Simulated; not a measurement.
# C4H5Cl, PBE0: a self-consistent calculation at fixed positions

Program: an electronic-structure code (development build), plane waves with its own PAW datasets. The system is an isolated atom, molecule or cluster in a periodic box.

## Input

Lengths are in Å, energies in eV and positions fractional. Keys for the starting density, mixing and convergence are left out.

```yaml
crystal:
  lattice:
    - [11.689754, 0.0, 0.0]
    - [0.0, 12.325354, 0.0]
    - [0.0, 0.0, 10.406017]
  atoms:
    - { symbol: C, position: [0.41118469, 0.520657307, 0.577285883] }
    - { symbol: C, position: [0.413435208, 0.647090415, 0.538949379] }
    - { symbol: C, position: [0.501484294, 0.458420192, 0.555481377] }
    - { symbol: C, position: [0.585596242, 0.394714498, 0.533950442] }
    - { symbol: H, position: [0.333824339, 0.487784241, 0.624993474] }
    - { symbol: H, position: [0.495482583, 0.674500909, 0.565926954] }
    - { symbol: Cl, position: [0.416081315, 0.653333462, 0.375006526] }
    - { symbol: H, position: [0.357505245, 0.683390482, 0.588825549] }
    - { symbol: H, position: [0.591887405, 0.316609518, 0.566928747] }
    - { symbol: H, position: [0.666175661, 0.425175833, 0.493467233] }
kpoints:
  mp_grid: { grid: [1, 1, 1], shift: [0, 0, 0] }
magnetization:
  spin_polarized: false
scf:
  occupations: { method: fixed }
hamiltonian:
  pseudopotentials: { kind: paw }
  xc: pbe0
basis:
  ecutwfc: 420
```

## Result

- Free energy: -2159.5200 eV per cell, -215.9520 eV per atom (its zero depends on the PAW datasets)
- Valence electrons: 28
- k-points at the start of the run: 1
- Spin: not polarised

Electrons near each atom are the smooth valence density's integral over a sphere (radii in Å: C 1.06, H 0.66, Cl 1.28). The spheres may overlap, only waves up to 11 Å⁻¹ are summed, and the values aren't ionic charges.

| Atom | Electrons |
|---|---|
| C 1 | 4.56 |
| C 2 | 4.68 |
| C 3 | 4.53 |
| C 4 | 4.80 |
| H 5 | 0.82 |
| H 6 | 0.94 |
| Cl 7 | 6.44 |
| H 8 | 1.08 |
| H 9 | 0.92 |
| H 10 | 0.82 |

Long-wave Fourier components of the smooth valence density, as its integral over the cell times exp(-iG·r), in electrons:

| h k l | d, Å | Re | Im |
|---|---|---|---|
| 0 1 0 | 12.325 | -19.9 | 6.06 |
| 1 0 0 | 11.690 | -22.9 | -5.67 |
| 0 0 1 | 10.406 | -23.2 | 1.88 |
| 1 1 0 | 8.482 | 23.4 | -1.33 |
| 1 -1 0 | 8.482 | 9.21 | 8.57 |
| 0 1 1 | 7.951 | 19.9 | -6.68 |
| 0 1 -1 | 7.951 | 13.5 | -1.43 |
| 1 0 1 | 7.773 | 18.4 | 2.43 |
| 1 0 -1 | 7.773 | 19.7 | 5.44 |
| 1 1 1 | 6.574 | -22.3 | 2.35 |
| 1 1 -1 | 6.574 | -16.6 | -0.68 |
| 1 -1 1 | 6.574 | -5.40 | -3.07 |
| 1 -1 -1 | 6.574 | -10.4 | -8.57 |
| 0 2 0 | 6.163 | 4.03 | -4.44 |

This state isn't known to be the ground state.
